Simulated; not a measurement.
# Si2Zr2O8, r2SCAN: a self-consistent calculation at fixed positions

Program: an electronic-structure code (development build), plane waves with its own PAW datasets. The cell matches entry 9002556 of the Crystallography Open Database, at 1.044 times its volume per atom.

## Input

Lengths are in Å, energies in eV and positions fractional. Keys for the starting density, mixing and convergence are left out.

```yaml
crystal:
  lattice:
    - [-3.35619, 3.35619, 3.037434]
    - [3.35619, -3.35619, 3.037434]
    - [3.35619, 3.35619, -3.037434]
  atoms:
    - { symbol: Si, position: [0.375, 0.625, 0.75] }
    - { symbol: Si, position: [0.625, 0.375, 0.25] }
    - { symbol: Zr, position: [0.875, 0.125, 0.75] }
    - { symbol: Zr, position: [0.125, 0.875, 0.25] }
    - { symbol: O, position: [0.2613, 0.1955, 0.0658] }
    - { symbol: O, position: [0.1955, 0.6297, 0.9342] }
    - { symbol: O, position: [0.6297, 0.1955, 0.4342] }
    - { symbol: O, position: [0.1955, 0.2613, 0.5658] }
    - { symbol: O, position: [0.7387, 0.8045, 0.9342] }
    - { symbol: O, position: [0.8045, 0.7387, 0.4342] }
    - { symbol: O, position: [0.3703, 0.8045, 0.5658] }
    - { symbol: O, position: [0.8045, 0.3703, 0.0658] }
kpoints:
  mp_grid: { grid: [4, 4, 4], shift: [0.5, 0.5, 0.5] }
magnetization:
  spin_polarized: false
scf:
  occupations: { method: fermi_dirac }
  lower_state_search: "off"
hamiltonian:
  pseudopotentials: { kind: paw }
  xc: r2scan
basis:
  ecutwfc: 500
```

## Result

- Free energy: -14236.9597 eV per cell, -1186.4133 eV per atom (its zero depends on the PAW datasets)
- Energy extrapolated to zero smearing: -14236.9597 eV per cell
- Valence electrons: 80
- k-points at the start of the run: 11
- Spin: not polarised

Electrons near each atom are the smooth valence density's integral over a sphere (radii in Å: Si 1.40, Zr 1.40, O 0.95). The spheres may overlap, only waves up to 11 Å⁻¹ are summed, and the values aren't ionic charges.

| Atom | Electrons |
|---|---|
| Si 1 | 6.90 |
| Si 2 | 6.90 |
| Zr 3 | 9.95 |
| Zr 4 | 9.95 |
| O 5 | 5.89 |
| O 6 | 5.89 |
| O 7 | 5.89 |
| O 8 | 5.89 |
| O 9 | 5.89 |
| O 10 | 5.89 |
| O 11 | 5.89 |
| O 12 | 5.89 |

Long-wave Fourier components of the smooth valence density, as its integral over the cell times exp(-iG·r), in electrons:

| h k l | d, Å | Re | Im |
|---|---|---|---|
| 1 0 -1 | 4.504 | 7.79 | 0.00 |
| 0 1 0 | 4.504 | 7.79 | 0.00 |
| 0 1 -1 | 4.504 | -7.79 | 0.00 |
| 1 0 0 | 4.504 | 7.79 | 0.00 |
| 1 -1 1 | 3.356 | -21.4 | 0.00 |
| 1 -1 -1 | 3.356 | 21.4 | 0.00 |
| 0 1 1 | 2.691 | -3.93 | 0.00 |
| 0 1 -2 | 2.691 | 3.93 | 0.00 |
| 1 0 1 | 2.691 | 3.93 | 0.00 |
| 1 0 -2 | 2.691 | 3.93 | 0.00 |
| 1 -2 0 | 2.691 | 3.93 | 0.00 |
| 1 -2 1 | 2.691 | 3.93 | 0.00 |
| 2 -1 0 | 2.691 | 3.93 | 0.00 |
| 2 -1 -1 | 2.691 | -3.93 | 0.00 |

This state isn't known to be the ground state.
